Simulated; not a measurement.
# Ba2Mo2O8, PBE: a self-consistent calculation at fixed positions

Program: an electronic-structure code (development build), plane waves with its own PAW datasets. The cell is disordered. It was generated, and needn't be a real material.

## Input

Lengths are in Å, energies in eV and positions fractional. Keys for the starting density, mixing and convergence are left out.

```yaml
crystal:
  lattice:
    - [6.279736, -0.609662, -0.953551]
    - [-0.828343, 6.053089, -0.188665]
    - [0.357771, -0.024667, 5.387765]
  atoms:
    - { symbol: Ba, position: [0.435011, 0.671988, 0.453783] }
    - { symbol: Ba, position: [0.879545, 0.290141, 0.475001] }
    - { symbol: Mo, position: [0.129167, 0.133744, 0.99068] }
    - { symbol: Mo, position: [0.663999, 0.488703, 0.965315] }
    - { symbol: O, position: [0.011216, 0.730218, 0.898816] }
    - { symbol: O, position: [0.26682, 0.52218, 0.899719] }
    - { symbol: O, position: [0.064673, 0.815806, 0.275419] }
    - { symbol: O, position: [0.343014, 0.853826, 0.998298] }
    - { symbol: O, position: [0.796129, 0.862204, 0.168267] }
    - { symbol: O, position: [0.035866, 0.897653, 0.604013] }
    - { symbol: O, position: [0.639276, 0.081081, 0.850487] }
    - { symbol: O, position: [0.290452, 0.072122, 0.396107] }
kpoints:
  mp_grid: { grid: [3, 3, 4], shift: [0.5, 0.0, 0.5] }
magnetization:
  spin_polarized: false
scf:
  occupations: { method: fermi_dirac }
  lower_state_search: "off"
hamiltonian:
  pseudopotentials: { kind: paw }
  xc: pbe
basis:
  ecutwfc: 420
```

## Result

- Free energy: -26327.1913 eV per cell, -2193.9326 eV per atom (its zero depends on the PAW datasets)
- Energy extrapolated to zero smearing: -26326.9594 eV per cell
- Valence electrons: 96
- k-points at the start of the run: 18
- Spin: not polarised

Electrons near each atom are the smooth valence density's integral over a sphere (radii in Å: Ba 1.40, Mo 1.40, O 0.95). The spheres may overlap, only waves up to 11 Å⁻¹ are summed, and the values aren't ionic charges.

| Atom | Electrons |
|---|---|
| Ba 1 | 7.35 |
| Ba 2 | 7.37 |
| Mo 3 | 11.98 |
| Mo 4 | 12.10 |
| O 5 | 5.32 |
| O 6 | 5.38 |
| O 7 | 5.30 |
| O 8 | 5.29 |
| O 9 | 5.36 |
| O 10 | 5.33 |
| O 11 | 5.32 |
| O 12 | 5.34 |

Long-wave Fourier components of the smooth valence density, as its integral over the cell times exp(-iG·r), in electrons:

| h k l | d, Å | Re | Im |
|---|---|---|---|
| 1 0 0 | 6.191 | 9.50 | -6.08 |
| 0 1 0 | 5.945 | 8.40 | 8.08 |
| 0 0 1 | 5.370 | 19.8 | 1.04 |
| 1 -1 0 | 4.880 | 8.57 | -10.5 |
| 1 0 -1 | 4.264 | -0.01 | 2.71 |
| 0 1 -1 | 4.120 | -8.22 | 6.09 |
| 1 0 1 | 3.877 | -2.79 | -0.99 |
| 1 1 0 | 3.870 | 14.8 | -8.83 |
| 0 1 1 | 3.862 | 0.39 | -5.11 |
| 1 -1 -1 | 3.652 | 8.53 | 0.02 |
| 1 -1 1 | 3.572 | 4.95 | -9.94 |
| 1 1 -1 | 3.304 | 3.37 | -3.59 |
| 2 0 0 | 3.095 | -4.83 | -8.84 |
| 2 -1 0 | 3.045 | 9.52 | -10.9 |

This state isn't known to be the ground state.
